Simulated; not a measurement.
# O6Tl6F2C2, PBE: a self-consistent calculation at fixed positions

Program: an electronic-structure code (development build), plane waves with its own PAW datasets. The cell is strained, with displaced atoms. It was generated, and needn't be a real material.

## Input

Lengths are in Å, energies in eV and positions fractional. Keys for the starting density, mixing and convergence are left out.

```yaml
crystal:
  lattice:
    - [3.7993, 6.398904, 0.046897]
    - [-3.460854, 6.259073, -0.058652]
    - [0.085297, -0.006246, 6.272557]
  atoms:
    - { symbol: O, position: [0.676356, 0.504349, 0.254921] }
    - { symbol: O, position: [0.321737, 0.491285, 0.74936] }
    - { symbol: O, position: [0.806131, 0.178347, 0.249213] }
    - { symbol: O, position: [0.19354, 0.82174, 0.751936] }
    - { symbol: O, position: [0.022717, 0.293347, 0.248537] }
    - { symbol: O, position: [0.983067, 0.698516, 0.754156] }
    - { symbol: Tl, position: [0.257932, 0.907173, 0.250482] }
    - { symbol: Tl, position: [0.752163, 0.094562, 0.746036] }
    - { symbol: Tl, position: [0.841387, 0.745922, 0.253322] }
    - { symbol: Tl, position: [0.158707, 0.25299, 0.752051] }
    - { symbol: F, position: [0.507435, 0.000986, 0.99479] }
    - { symbol: F, position: [0.501489, 0.997185, 0.499423] }
    - { symbol: C, position: [0.824983, 0.329892, 0.245796] }
    - { symbol: C, position: [0.170581, 0.680325, 0.757703] }
    - { symbol: Tl, position: [0.411189, 0.337702, 0.238742] }
    - { symbol: Tl, position: [0.589694, 0.658835, 0.747087] }
kpoints:
  mp_grid: { grid: [3, 3, 3], shift: [0.0, 0.5, 0.0] }
magnetization:
  spin_polarized: false
scf:
  occupations: { method: fermi_dirac }
  lower_state_search: "off"
hamiltonian:
  pseudopotentials: { kind: paw }
  xc: pbe
basis:
  ecutwfc: 420
```

## Result

- Free energy: -74185.3966 eV per cell, -4636.5873 eV per atom (its zero depends on the PAW datasets)
- Energy extrapolated to zero smearing: -74185.3966 eV per cell
- Valence electrons: 136
- k-points at the start of the run: 14
- Spin: not polarised

Electrons near each atom are the smooth valence density's integral over a sphere (radii in Å: O 0.95, Tl 1.40, F 0.96, C 1.06). The spheres may overlap, only waves up to 11 Å⁻¹ are summed, and the values aren't ionic charges.

| Atom | Electrons |
|---|---|
| O 1 | 6.12 |
| O 2 | 6.00 |
| O 3 | 6.16 |
| O 4 | 6.26 |
| O 5 | 5.84 |
| O 6 | 5.87 |
| Tl 7 | 11.17 |
| Tl 8 | 11.16 |
| Tl 9 | 11.15 |
| Tl 10 | 11.15 |
| F 11 | 6.64 |
| F 12 | 6.64 |
| C 13 | 6.82 |
| C 14 | 6.86 |
| Tl 15 | 11.15 |
| Tl 16 | 11.15 |

Long-wave Fourier components of the smooth valence density, as its integral over the cell times exp(-iG·r), in electrons:

| h k l | d, Å | Re | Im |
|---|---|---|---|
| 1 0 0 | 6.420 | -7.10 | 0.24 |
| 1 1 0 | 6.324 | -5.15 | -0.17 |
| 0 0 1 | 6.271 | 0.52 | 0.22 |
| 0 1 0 | 6.170 | 6.60 | -0.33 |
| 1 0 1 | 4.540 | 10.1 | -0.33 |
| 1 1 -1 | 4.459 | 10.1 | 0.75 |
| 0 1 -1 | 4.455 | 10.5 | -0.78 |
| 1 1 1 | 4.447 | -10.2 | 1.54 |
| 1 0 -1 | 4.434 | -10.1 | -1.46 |
| 0 1 1 | 4.343 | -11.2 | -0.97 |
| 2 1 0 | 3.720 | 0.14 | 0.58 |
| 1 -1 0 | 3.626 | -1.51 | 0.27 |
| 1 2 0 | 3.574 | -2.09 | -0.42 |
| 2 1 1 | 3.216 | -17.4 | -0.27 |

This state isn't known to be the ground state.
